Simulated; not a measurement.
# Dy2H4, r2SCAN: a self-consistent calculation at fixed positions

Program: an electronic-structure code (development build), plane waves with its own PAW datasets. The cell is strained, with displaced atoms. It was generated, and needn't be a real material. It carries a charge of +2 e.

## Input

Lengths are in Å, energies in eV and positions fractional. Keys for the starting density, mixing and convergence are left out.

```yaml
crystal:
  lattice:
    - [-2.650894, 5.275203, 2.675594]
    - [2.672945, 0.002587, 2.69247]
    - [2.640891, 2.61528, 0.03464]
  atoms:
    - { symbol: Dy, position: [0.011157, 0.996092, 0.977414] }
    - { symbol: Dy, position: [0.492624, 0.511184, 0.991509] }
    - { symbol: H, position: [0.13044, 0.366995, 0.248309] }
    - { symbol: H, position: [0.626092, 0.895071, 0.237979] }
    - { symbol: H, position: [0.366306, 0.093247, 0.770922] }
    - { symbol: H, position: [0.871007, 0.580618, 0.762185] }
kpoints:
  mp_grid: { grid: [3, 6, 6], shift: [0.0, 0.5, 0.5] }
magnetization:
  spin_polarized: false
scf:
  occupations: { method: fermi_dirac }
  lower_state_search: standard
hamiltonian:
  pseudopotentials: { kind: paw }
  xc: r2scan
total_charge: 2
basis:
  ecutwfc: 500
```

## Result

- Free energy: -21315.7160 eV per cell, -3552.6193 eV per atom (its zero depends on the PAW datasets)
- Energy extrapolated to zero smearing: -21315.4600 eV per cell
- Valence electrons: 42
- k-points at the start of the run: 54
- Spin: not polarised

Electrons near each atom are the smooth valence density's integral over a sphere (radii in Å: Dy 1.40, H 0.66). The spheres may overlap, only waves up to 11 Å⁻¹ are summed, and the values aren't ionic charges.

| Atom | Electrons |
|---|---|
| Dy 1 | 17.42 |
| Dy 2 | 17.42 |
| H 3 | 0.68 |
| H 4 | 0.65 |
| H 5 | 0.68 |
| H 6 | 0.65 |

Long-wave Fourier components of the smooth valence density, as the integral over the cell of the density times exp(-iG·r), in electrons:

| h k l | d, Å | Re | Im |
|---|---|---|---|
| 1 0 0 | 6.122 | -0.02 | -2.03 |
| 0 1 0 | 3.221 | 0.10 | 1.07 |
| 0 1 1 | 3.207 | -0.16 | 2.27 |
| 1 0 1 | 3.154 | -0.05 | -0.34 |
| 1 1 1 | 3.077 | 25.8 | 1.63 |
| 1 -1 0 | 3.073 | 25.0 | 0.29 |
| 2 0 0 | 3.061 | 25.0 | -0.60 |
| 0 0 1 | 3.024 | 25.3 | 2.44 |
| 1 1 0 | 2.671 | 20.0 | -1.13 |
| 1 -1 -1 | 2.651 | 19.5 | -1.78 |
| 2 0 1 | 2.626 | 19.6 | 1.71 |
| 2 1 1 | 2.445 | 0.03 | -0.49 |
| 2 -1 0 | 2.434 | 0.03 | -3.65 |
| 1 0 -1 | 2.415 | -0.29 | -2.20 |

This state isn't known to be the ground state. Spin polarisation was switched off, and a magnetic state may lie much lower.
